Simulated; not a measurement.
# BaYbS2, a composed functional: a self-consistent calculation at fixed positions

Program: an electronic-structure code (development build), plane waves with its own PAW datasets. The cell is a known structure type with other elements put in, then strained and with its atoms displaced. It was generated, and needn't be a real material.

## Input

Lengths are in Å, energies in eV and positions fractional. Keys for the starting density, mixing and convergence are left out.

```yaml
crystal:
  lattice:
    - [3.877645, -0.014757, -0.105667]
    - [-1.951603, 3.456744, 0.063193]
    - [-0.185396, -2.277622, 7.444042]
  atoms:
    - { symbol: Ba, position: [0.0152, 0.999022, 0.001035] }
    - { symbol: Yb, position: [0.523013, 0.012679, 0.499209] }
    - { symbol: S, position: [0.238086, 0.452037, 0.699152] }
    - { symbol: S, position: [0.781372, 0.541599, 0.302419] }
kpoints:
  mp_grid: { grid: [5, 5, 3], shift: [0.0, 0.0, 0.0] }
magnetization:
  spin_polarized: false
scf:
  occupations: { method: fermi_dirac }
  lower_state_search: "off"
hamiltonian:
  pseudopotentials: { kind: paw }
  xc: { exchange: { b88: 0.56, rpbe: 0.44 }, correlation: pbe }
basis:
  ecutwfc: 420
```

## Result

- Free energy: -21605.2520 eV per cell, -5401.3130 eV per atom (its zero depends on the PAW datasets)
- Energy extrapolated to zero smearing: -21605.1869 eV per cell
- Valence electrons: 46
- k-points at the start of the run: 38
- Spin: not polarised

Electrons near each atom are the smooth valence density's integral over a sphere (radii in Å: Ba 1.40, Yb 1.40, S 1.32). The spheres may overlap, only waves up to 11 Å⁻¹ are summed, and the values aren't ionic charges.

| Atom | Electrons |
|---|---|
| Ba 1 | 7.42 |
| Yb 2 | 22.14 |
| S 3 | 5.45 |
| S 4 | 5.46 |

Long-wave Fourier components of the smooth valence density, as its integral over the cell times exp(-iG·r), in electrons:

| h k l | d, Å | Re | Im |
|---|---|---|---|
| 0 0 1 | 7.443 | -17.5 | -0.14 |
| 0 0 2 | 3.721 | 17.2 | 0.18 |
| 0 1 -1 | 3.406 | -13.0 | 1.55 |
| 1 -1 0 | 3.374 | -12.4 | 0.64 |
| 1 0 0 | 3.308 | -12.3 | 2.06 |
| 0 1 0 | 3.301 | 15.3 | -1.48 |
| 1 0 -1 | 3.263 | 14.9 | -2.59 |
| 1 -1 1 | 3.199 | 15.0 | -0.93 |
| 1 -1 -1 | 2.962 | 24.4 | -1.82 |
| 0 1 -2 | 2.927 | 24.3 | -1.24 |
| 1 0 1 | 2.829 | 23.1 | -2.80 |
| 1 0 -2 | 2.747 | -10.3 | 2.06 |
| 0 1 1 | 2.737 | -10.1 | 1.21 |
| 1 -1 2 | 2.637 | -10.6 | 0.35 |

This state isn't known to be the ground state.
